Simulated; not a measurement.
# Y2P2F8, PBE: a self-consistent calculation at fixed positions

Program: an electronic-structure code (development build), plane waves with its own PAW datasets. The cell is disordered. It was generated, and needn't be a real material.

## Input

Lengths are in Å, energies in eV and positions fractional. Keys for the starting density, mixing and convergence are left out.

```yaml
crystal:
  lattice:
    - [5.3355, -1.74505, -0.297563]
    - [0.109946, 5.9928, -0.142041]
    - [-0.383382, 0.495639, 5.4666]
  atoms:
    - { symbol: "Y", position: [0.640803, 0.032978, 0.85888] }
    - { symbol: "Y", position: [0.39308, 0.358821, 0.262986] }
    - { symbol: P, position: [0.871066, 0.583829, 0.989017] }
    - { symbol: P, position: [0.886827, 0.759159, 0.400681] }
    - { symbol: F, position: [0.095601, 0.952499, 0.037705] }
    - { symbol: F, position: [0.93955, 0.29626, 0.43759] }
    - { symbol: F, position: [0.08345, 0.086916, 0.61929] }
    - { symbol: F, position: [0.152379, 0.503633, 0.802971] }
    - { symbol: F, position: [0.230175, 0.658998, 0.515453] }
    - { symbol: F, position: [0.518309, 0.564378, 0.752734] }
    - { symbol: F, position: [0.289668, 0.784796, 0.211131] }
    - { symbol: F, position: [0.632261, 0.976721, 0.36192] }
kpoints:
  mp_grid: { grid: [4, 3, 4], shift: [0.5, 0.0, 0.0] }
magnetization:
  spin_polarized: false
scf:
  occupations: { method: fermi_dirac }
  lower_state_search: "off"
hamiltonian:
  pseudopotentials: { kind: paw }
  xc: pbe
basis:
  ecutwfc: 420
```

## Result

- Free energy: -15665.6959 eV per cell, -1305.4747 eV per atom (its zero depends on the PAW datasets)
- Energy extrapolated to zero smearing: -15665.5691 eV per cell
- Valence electrons: 88
- k-points at the start of the run: 24
- Spin: not polarised

Electrons near each atom are the smooth valence density's integral over a sphere (radii in Å: Y 1.40, P 1.39, F 0.96). The spheres may overlap, only waves up to 11 Å⁻¹ are summed, and the values aren't ionic charges.

| Atom | Electrons |
|---|---|
| Y 1 | 8.44 |
| Y 2 | 8.46 |
| P 3 | 4.10 |
| P 4 | 3.96 |
| F 5 | 6.65 |
| F 6 | 6.61 |
| F 7 | 6.61 |
| F 8 | 6.60 |
| F 9 | 6.62 |
| F 10 | 6.62 |
| F 11 | 6.66 |
| F 12 | 6.64 |

Long-wave Fourier components of the smooth valence density, as its integral over the cell times exp(-iG·r), in electrons:

| h k l | d, Å | Re | Im |
|---|---|---|---|
| 0 1 0 | 5.733 | 1.53 | 5.16 |
| 0 0 1 | 5.441 | -6.19 | -1.23 |
| 1 0 0 | 5.329 | 3.02 | -10.9 |
| 1 -1 0 | 4.616 | -4.00 | 13.1 |
| 1 0 -1 | 4.090 | -1.06 | -2.20 |
| 0 1 1 | 3.994 | 4.19 | -1.66 |
| 0 1 -1 | 3.901 | 2.00 | 9.79 |
| 1 -1 -1 | 3.781 | 9.39 | -15.6 |
| 1 0 1 | 3.576 | -5.74 | 3.83 |
| 1 1 0 | 3.443 | 9.96 | 5.80 |
| 1 -1 1 | 3.307 | -3.95 | -6.56 |
| 1 1 -1 | 3.010 | -2.01 | 3.56 |
| 1 -2 0 | 2.893 | -4.29 | 5.63 |
| 0 2 0 | 2.867 | 12.2 | -2.07 |

This state isn't known to be the ground state.
